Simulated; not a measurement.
# La2ZnS4, r2SCAN: a self-consistent calculation at fixed positions

Program: an electronic-structure code (development build), plane waves with its own PAW datasets. The cell is a known structure type with other elements put in, at an estimated volume. It was generated, and needn't be a real material.

## Input

Lengths are in Å, energies in eV and positions fractional. Keys for the starting density, mixing and convergence are left out.

```yaml
crystal:
  lattice:
    - [0.0, 4.398292, 0.0]
    - [4.398292, 0.0, 0.0]
    - [2.199146, 2.199146, -7.188007]
  atoms:
    - { symbol: La, position: [0.3614, 0.3614, 0.2772] }
    - { symbol: La, position: [0.6386, 0.6386, 0.7228] }
    - { symbol: Zn, position: [0.0, 0.0, 0.0] }
    - { symbol: S, position: [0.5, 0.0, 0.0] }
    - { symbol: S, position: [0.0, 0.5, 0.0] }
    - { symbol: S, position: [0.177, 0.177, 0.646] }
    - { symbol: S, position: [0.823, 0.823, 0.354] }
kpoints:
  mp_grid: { grid: [4, 4, 3], shift: [0.5, 0.5, 0.5] }
magnetization:
  spin_polarized: false
scf:
  occupations: { method: fermi_dirac, width: 0.024 }
  lower_state_search: "off"
hamiltonian:
  pseudopotentials: { kind: paw }
  xc: r2scan
basis:
  ecutwfc: 500
```

## Result

- Free energy: -19490.6061 eV per cell, -2784.3723 eV per atom (its zero depends on the PAW datasets)
- Energy extrapolated to zero smearing: -19490.6061 eV per cell
- Valence electrons: 58
- k-points at the start of the run: 16
- Spin: not polarised

Electrons near each atom are the smooth valence density's integral over a sphere (radii in Å: La 1.40, Zn 1.40, S 1.32). The spheres may overlap, only waves up to 11 Å⁻¹ are summed, and the values aren't ionic charges.

| Atom | Electrons |
|---|---|
| La 1 | 8.19 |
| La 2 | 8.19 |
| Zn 3 | 12.10 |
| S 4 | 5.74 |
| S 5 | 5.74 |
| S 6 | 5.47 |
| S 7 | 5.47 |

Long-wave Fourier components of the smooth valence density, as its integral over the cell times exp(-iG·r), in electrons:

| h k l | d, Å | Re | Im |
|---|---|---|---|
| 0 0 1 | 7.188 | 12.2 | 0.00 |
| 0 1 0 | 4.206 | 5.34 | 0.00 |
| 0 1 1 | 4.206 | 5.34 | 0.00 |
| 1 0 0 | 4.206 | 5.34 | 0.00 |
| 1 0 1 | 4.206 | 5.34 | 0.00 |
| 0 0 2 | 3.594 | 4.74 | 0.00 |
| 0 1 2 | 3.240 | 10.5 | 0.00 |
| 0 1 -1 | 3.240 | 10.5 | 0.00 |
| 1 0 2 | 3.240 | 10.5 | 0.00 |
| 1 0 -1 | 3.240 | 10.5 | 0.00 |
| 1 1 1 | 3.110 | 17.0 | 0.00 |
| 1 -1 0 | 3.110 | 17.0 | 0.00 |
| 1 1 0 | 2.854 | -1.12 | 0.00 |
| 1 1 2 | 2.854 | -1.12 | 0.00 |

This state isn't known to be the ground state.
